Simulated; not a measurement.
# I2Ir2Cl2, r2SCAN: a self-consistent calculation at fixed positions

Program: an electronic-structure code (development build), plane waves with its own PAW datasets. The cell is a known structure type with other elements put in, at an estimated volume. It was generated, and needn't be a real material.

## Input

Lengths are in Å, energies in eV and positions fractional. Keys for the starting density, mixing and convergence are left out.

```yaml
crystal:
  lattice:
    - [4.154307, 0.0, 0.0]
    - [0.0, 3.600399, 0.0]
    - [0.0, 0.0, 8.257515]
  atoms:
    - { symbol: I, position: [0.0, 0.5, 0.121] }
    - { symbol: I, position: [0.5, 0.0, 0.879] }
    - { symbol: Ir, position: [0.0, 0.0, 0.97] }
    - { symbol: Ir, position: [0.5, 0.5, 0.03] }
    - { symbol: Cl, position: [0.0, 0.0, 0.345] }
    - { symbol: Cl, position: [0.5, 0.5, 0.655] }
kpoints:
  mp_grid: { grid: [4, 5, 2], shift: [0.0, 0.5, 0.5] }
magnetization:
  spin_polarized: false
scf:
  occupations: { method: cold, width: 0.0172 }
  lower_state_search: "off"
hamiltonian:
  pseudopotentials: { kind: paw }
  xc: r2scan
basis:
  ecutwfc: 500
```

## Result

- Free energy: -41101.6205 eV per cell, -6850.2701 eV per atom (its zero depends on the PAW datasets)
- Energy extrapolated to zero smearing: -41101.6206 eV per cell
- Valence electrons: 82
- k-points at the start of the run: 9
- Spin: not polarised

Electrons near each atom are the smooth valence density's integral over a sphere (radii in Å: I 1.40, Ir 1.40, Cl 1.28). The spheres may overlap, only waves up to 11 Å⁻¹ are summed, and the values aren't ionic charges.

| Atom | Electrons |
|---|---|
| I 1 | 16.78 |
| I 2 | 16.78 |
| Ir 3 | 17.82 |
| Ir 4 | 17.82 |
| Cl 5 | 6.29 |
| Cl 6 | 6.29 |

Long-wave Fourier components of the smooth valence density, as its integral over the cell times exp(-iG·r), in electrons:

| h k l | d, Å | Re | Im |
|---|---|---|---|
| 0 0 1 | 8.258 | 46.0 | 0.00 |
| 0 0 2 | 4.129 | 21.4 | 0.00 |
| 1 0 1 | 3.711 | 0.00 | -19.1 |
| 1 0 -1 | 3.711 | 0.00 | 19.1 |
| 0 1 1 | 3.300 | 0.00 | 12.3 |
| 0 1 -1 | 3.300 | 0.00 | -12.3 |
| 1 0 2 | 2.929 | 0.00 | -6.22 |
| 1 0 -2 | 2.929 | 0.00 | 6.22 |
| 0 0 3 | 2.752 | 9.69 | 0.00 |
| 1 1 0 | 2.721 | 5.93 | 0.00 |
| 1 -1 0 | 2.721 | 5.93 | 0.00 |
| 0 1 2 | 2.714 | 0.00 | 30.6 |
| 0 1 -2 | 2.714 | 0.00 | -30.6 |
| 1 1 1 | 2.584 | 1.23 | 0.00 |

This state isn't known to be the ground state.
